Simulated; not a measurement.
# BTmCd3HfLi2F6, PBEsol: a self-consistent calculation at fixed positions

Program: an electronic-structure code (development build), plane waves with its own PAW datasets. The cell is a stack of two films. It was generated, and needn't be a real material.

## Input

Lengths are in Å, energies in eV and positions fractional. Keys for the starting density, mixing and convergence are left out.

```yaml
crystal:
  lattice:
    - [4.923781, -0.015287, -0.029635]
    - [-0.014767, 4.73881, 0.003777]
    - [-0.059459, 0.007845, 9.992152]
  atoms:
    - { symbol: B, position: [0.162361, 0.000416, 0.130619] }
    - { symbol: Tm, position: [0.658712, 0.549397, 0.378587] }
    - { symbol: Cd, position: [0.178423, 0.57237, 0.119182] }
    - { symbol: Cd, position: [0.126286, 0.017037, 0.361718] }
    - { symbol: Cd, position: [0.664494, 0.078318, 0.104039] }
    - { symbol: Hf, position: [0.148695, 0.102258, 0.600418] }
    - { symbol: Li, position: [0.671257, 0.632637, 0.748567] }
    - { symbol: Li, position: [0.206883, 0.601946, 0.877668] }
    - { symbol: F, position: [0.481286, 0.325234, 0.580245] }
    - { symbol: F, position: [0.545139, 0.414317, 0.908642] }
    - { symbol: F, position: [0.044225, 0.404069, 0.727392] }
    - { symbol: F, position: [0.888888, 0.871239, 0.867512] }
    - { symbol: F, position: [0.360096, 0.855201, 0.723867] }
    - { symbol: F, position: [0.835493, 0.825209, 0.581811] }
kpoints:
  mp_grid: { grid: [4, 4, 2], shift: [0.0, 0.5, 0.0] }
magnetization:
  spin_polarized: false
scf:
  occupations: { method: fermi_dirac, width: 0.0208 }
  lower_state_search: "off"
hamiltonian:
  pseudopotentials: { kind: paw }
  xc: pbesol
basis:
  ecutwfc: 420
```

## Result

- Free energy: -58312.6431 eV per cell, -4165.1888 eV per atom (its zero depends on the PAW datasets)
- Energy extrapolated to zero smearing: -58312.6202 eV per cell
- Valence electrons: 160
- k-points at the start of the run: 16
- Spin: not polarised

Electrons near each atom are the smooth valence density's integral over a sphere (radii in Å: B 1.15, Tm 1.40, Cd 1.40, Hf 1.40, Li 1.40, F 0.96). The spheres may overlap, only waves up to 11 Å⁻¹ are summed, and the values aren't ionic charges.

| Atom | Electrons |
|---|---|
| B 1 | 2.55 |
| Tm 2 | 20.78 |
| Cd 3 | 18.85 |
| Cd 4 | 19.07 |
| Cd 5 | 18.58 |
| Hf 6 | 24.46 |
| Li 7 | 3.49 |
| Li 8 | 3.42 |
| F 9 | 6.74 |
| F 10 | 6.65 |
| F 11 | 6.73 |
| F 12 | 6.65 |
| F 13 | 6.73 |
| F 14 | 6.73 |

Long-wave Fourier components of the smooth valence density, as its integral over the cell times exp(-iG·r), in electrons:

| h k l | d, Å | Re | Im |
|---|---|---|---|
| 0 0 1 | 9.992 | -18.6 | -8.05 |
| 0 0 2 | 4.996 | 4.43 | -19.9 |
| 1 0 0 | 4.923 | 11.5 | -12.1 |
| 0 1 0 | 4.739 | 11.8 | -3.47 |
| 1 0 -1 | 4.438 | -18.5 | 3.46 |
| 1 0 1 | 4.396 | -1.12 | 13.9 |
| 0 1 1 | 4.284 | -7.24 | 12.9 |
| 0 1 -1 | 4.279 | -16.2 | 1.57 |
| 1 0 -2 | 3.528 | 17.1 | 14.4 |
| 1 0 2 | 3.486 | -27.8 | -1.17 |
| 0 1 2 | 3.441 | -12.8 | -27.6 |
| 0 1 -2 | 3.436 | 20.2 | 10.4 |
| 1 -1 0 | 3.425 | 29.0 | -15.0 |
| 1 1 0 | 3.404 | 14.4 | -8.59 |

This state isn't known to be the ground state.
